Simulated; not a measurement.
# Sb2Ag2Mg2, PBE: a self-consistent calculation at fixed positions

Program: an electronic-structure code (development build), plane waves with its own PAW datasets. The cell is strained, with displaced atoms. It was generated, and needn't be a real material.

## Input

Lengths are in Å, energies in eV and positions fractional. Keys for the starting density, mixing and convergence are left out.

```yaml
crystal:
  lattice:
    - [4.306363, 0.052626, -0.100903]
    - [0.052626, 4.371168, -0.073774]
    - [-0.157284, -0.114996, 6.719339]
  atoms:
    - { symbol: Sb, position: [0.203897, 0.241132, 0.719738] }
    - { symbol: Sb, position: [0.793068, 0.766888, 0.24647] }
    - { symbol: Ag, position: [0.730203, 0.320732, 0.996874] }
    - { symbol: Ag, position: [0.229137, 0.803012, 0.045958] }
    - { symbol: Mg, position: [0.276983, 0.224358, 0.389219] }
    - { symbol: Mg, position: [0.810169, 0.743349, 0.670673] }
kpoints:
  mp_grid: { grid: [4, 4, 3], shift: [0.0, 0.0, 0.5] }
magnetization:
  spin_polarized: false
scf:
  occupations: { method: fermi_dirac }
  lower_state_search: "off"
hamiltonian:
  pseudopotentials: { kind: paw }
  xc: pbe
basis:
  ecutwfc: 420
```

## Result

- Free energy: -31996.3145 eV per cell, -5332.7191 eV per atom (its zero depends on the PAW datasets)
- Energy extrapolated to zero smearing: -31996.2929 eV per cell
- Valence electrons: 88
- k-points at the start of the run: 26
- Spin: not polarised

Electrons near each atom are the smooth valence density's integral over a sphere (radii in Å: Sb 1.40, Ag 1.40, Mg 1.40). The spheres may overlap, only waves up to 11 Å⁻¹ are summed, and the values aren't ionic charges.

| Atom | Electrons |
|---|---|
| Sb 1 | 13.41 |
| Sb 2 | 13.46 |
| Ag 3 | 18.18 |
| Ag 4 | 18.29 |
| Mg 5 | 9.15 |
| Mg 6 | 8.91 |

Long-wave Fourier components of the smooth valence density, as the integral over the cell of the density times exp(-iG·r), in electrons:

| h k l | d, Å | Re | Im |
|---|---|---|---|
| 0 0 1 | 6.711 | 20.4 | -2.67 |
| 0 1 0 | 4.368 | 1.24 | 0.67 |
| 1 0 0 | 4.302 | 8.07 | -0.41 |
| 0 1 -1 | 3.718 | -15.8 | 7.51 |
| 1 0 -1 | 3.700 | -5.30 | 2.21 |
| 0 1 1 | 3.607 | 10.3 | 1.27 |
| 1 0 1 | 3.548 | 3.27 | 7.91 |
| 0 0 2 | 3.356 | 3.57 | -9.96 |
| 1 1 0 | 3.101 | -6.13 | -3.99 |
| 1 -1 0 | 3.030 | 8.68 | -17.2 |
| 1 1 -1 | 2.878 | 29.6 | -2.26 |
| 1 -1 -1 | 2.772 | -25.8 | -12.8 |
| 1 1 1 | 2.756 | 35.1 | -10.8 |
| 1 -1 1 | 2.752 | -32.9 | -4.92 |

This state isn't known to be the ground state.
